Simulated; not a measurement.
# Sr2CrClO2, a composed functional: a self-consistent calculation at fixed positions

Program: an electronic-structure code (development build), plane waves with its own PAW datasets. The cell is a known structure type with other elements put in, at an estimated volume. It was generated, and needn't be a real material.

## Input

Lengths are in Å, energies in eV and positions fractional. Keys for the starting density, mixing and convergence are left out.

```yaml
crystal:
  lattice:
    - [1.96774603, 3.4082322, 0.0]
    - [-1.96774603, 3.4082322, 0.0]
    - [-1.96774603, 1.13607442, 9.29575147]
  atoms:
    - { symbol: Sr, position: [0.7467, 0.5066, 0.2401] }
    - { symbol: Sr, position: [0.2533, 0.4934, 0.7599] }
    - { symbol: Cr, position: [0.5, 0.0, 0.5], spin: 3.0 }
    - { symbol: Cl, position: [0.0, 0.0, 0.0] }
    - { symbol: O, position: [0.436, 0.128, 0.308] }
    - { symbol: O, position: [0.564, 0.872, 0.692] }
kpoints:
  mp_grid: { grid: [3, 3, 1], shift: [0, 0, 0] }
magnetization:
  spin_polarized: true
scf:
  occupations: { method: fermi_dirac }
hamiltonian:
  pseudopotentials: { kind: paw }
  xc: { exchange: pbe, correlation: pbe, exx: { coeff: 0.257 } }
basis:
  ecutwfc: 420
```

## Result

The hybrid ran on the mesh above. Its free energy and density were then corrected to a 5×5×2 mesh, by adding the change that a PBE run showed between the two meshes.

- Free energy: -12692.9970 eV per cell, -2115.4995 eV per atom (its zero depends on the PAW datasets)
- Valence electrons: 53
- Spin: collinear
- Total spin moment of the cell: about 3.4 μB

Electrons near each atom are the smooth valence density's integral over a sphere (radii in Å: Sr 1.40, Cr 1.40, Cl 1.28, O 0.95). The spheres may overlap, only waves up to 11 Å⁻¹ are summed, and the values aren't ionic charges. The spin moments are the program's own, from other spheres that don't overlap.

| Atom | Electrons | Spin moment, μB |
|---|---|---|
| Sr 1 | 8.15 | 0.00 |
| Sr 2 | 8.15 | 0.00 |
| Cr 3 | 14.01 | 2.47 |
| Cl 4 | 6.26 | 0.00 |
| O 5 | 5.81 | -0.02 |
| O 6 | 5.81 | -0.02 |

Long-wave Fourier components of the smooth valence density, as its integral over the cell times exp(-iG·r), in electrons:

| h k l | d, Å | Re | Im |
|---|---|---|---|
| 0 0 1 | 9.296 | -9.88 | 0.00 |
| 0 0 2 | 4.648 | -4.83 | 0.00 |
| 0 1 1 | 3.383 | -15.2 | 0.00 |
| 1 0 0 | 3.383 | -15.2 | 0.00 |
| 1 1 0 | 3.383 | -15.2 | 0.00 |
| 0 1 0 | 3.311 | 10.2 | 0.00 |
| 1 0 -1 | 3.311 | 10.3 | 0.00 |
| 1 1 1 | 3.311 | 10.2 | 0.00 |
| 0 0 3 | 3.099 | 0.60 | 0.00 |
| 0 1 2 | 3.062 | 22.2 | 0.00 |
| 1 0 1 | 3.062 | 22.3 | 0.00 |
| 1 1 -1 | 3.062 | 22.2 | 0.00 |
| 0 1 -1 | 2.908 | -2.75 | 0.00 |
| 1 0 -2 | 2.908 | -2.77 | 0.00 |

This state isn't known to be the ground state.
